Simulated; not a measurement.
# B4P2Fe10, PBE: a self-consistent calculation at fixed positions

Program: an electronic-structure code (development build), plane waves with its own PAW datasets. The cell is strained, with displaced atoms. It was generated, and needn't be a real material.

## Input

Lengths are in Å, energies in eV and positions fractional. Keys for the starting density, mixing and convergence are left out.

```yaml
crystal:
  lattice:
    - [0.076053, 5.414172, -0.046953]
    - [5.404208, 0.076053, -0.065376]
    - [2.801738, 2.78936, -5.170735]
  atoms:
    - { symbol: B, position: [0.851155, 0.362983, 0.005141] }
    - { symbol: B, position: [0.360907, 0.133284, 0.012058] }
    - { symbol: B, position: [0.106204, 0.635026, 0.02759] }
    - { symbol: B, position: [0.596707, 0.888878, 0.006234] }
    - { symbol: P, position: [0.247609, 0.241504, 0.499354] }
    - { symbol: P, position: [0.720335, 0.739318, 0.511373] }
    - { symbol: Fe, position: [0.030498, 0.985776, 0.971583] }
    - { symbol: Fe, position: [0.534362, 0.518535, 0.974091] }
    - { symbol: Fe, position: [0.800026, 0.322442, 0.727087] }
    - { symbol: Fe, position: [0.318048, 0.482377, 0.708825] }
    - { symbol: Fe, position: [0.473892, 0.951446, 0.733523] }
    - { symbol: Fe, position: [0.935299, 0.800957, 0.742834] }
    - { symbol: Fe, position: [0.678807, 0.529214, 0.275984] }
    - { symbol: Fe, position: [0.204307, 0.673639, 0.302986] }
    - { symbol: Fe, position: [0.038078, 0.222318, 0.257446] }
    - { symbol: Fe, position: [0.471683, 0.030058, 0.339638] }
kpoints:
  mp_grid: { grid: [4, 4, 4], shift: [0.5, 0.5, 0.0] }
magnetization:
  spin_polarized: false
scf:
  occupations: { method: fermi_dirac }
  lower_state_search: "off"
hamiltonian:
  pseudopotentials: { kind: paw }
  xc: pbe
basis:
  ecutwfc: 420
```

## Result

- Free energy: -46942.2224 eV per cell, -2933.8889 eV per atom (its zero depends on the PAW datasets)
- Energy extrapolated to zero smearing: -46941.8518 eV per cell
- Valence electrons: 182
- k-points at the start of the run: 32
- Spin: not polarised

Electrons near each atom are the smooth valence density's integral over a sphere (radii in Å: B 1.15, P 1.39, Fe 1.40). The spheres may overlap, only waves up to 11 Å⁻¹ are summed, and the values aren't ionic charges.

| Atom | Electrons |
|---|---|
| B 1 | 3.24 |
| B 2 | 3.27 |
| B 3 | 3.43 |
| B 4 | 3.32 |
| P 5 | 6.03 |
| P 6 | 5.61 |
| Fe 7 | 16.74 |
| Fe 8 | 17.10 |
| Fe 9 | 16.57 |
| Fe 10 | 16.42 |
| Fe 11 | 16.68 |
| Fe 12 | 16.59 |
| Fe 13 | 16.50 |
| Fe 14 | 16.46 |
| Fe 15 | 16.40 |
| Fe 16 | 16.65 |

Long-wave Fourier components of the smooth valence density, as its integral over the cell times exp(-iG·r), in electrons:

| h k l | d, Å | Re | Im |
|---|---|---|---|
| 0 0 1 | 5.113 | 7.14 | 6.73 |
| 0 1 1 | 4.824 | -5.71 | 5.43 |
| 1 0 1 | 4.817 | -1.75 | 3.64 |
| 1 0 0 | 4.750 | -5.37 | -2.53 |
| 0 1 0 | 4.730 | -6.04 | 4.51 |
| 1 1 1 | 3.877 | 3.44 | -2.54 |
| 1 -1 0 | 3.771 | 4.27 | -4.52 |
| 1 1 2 | 3.134 | 16.0 | 3.82 |
| 1 1 0 | 3.047 | 15.9 | -11.1 |
| 1 -1 -1 | 3.042 | 25.3 | -7.89 |
| 1 -1 1 | 3.028 | 24.4 | -1.00 |
| 0 1 2 | 2.914 | 2.48 | 9.38 |
| 1 0 2 | 2.906 | 0.14 | -7.12 |
| 1 0 -1 | 2.863 | 14.9 | 5.96 |

This state isn't known to be the ground state.
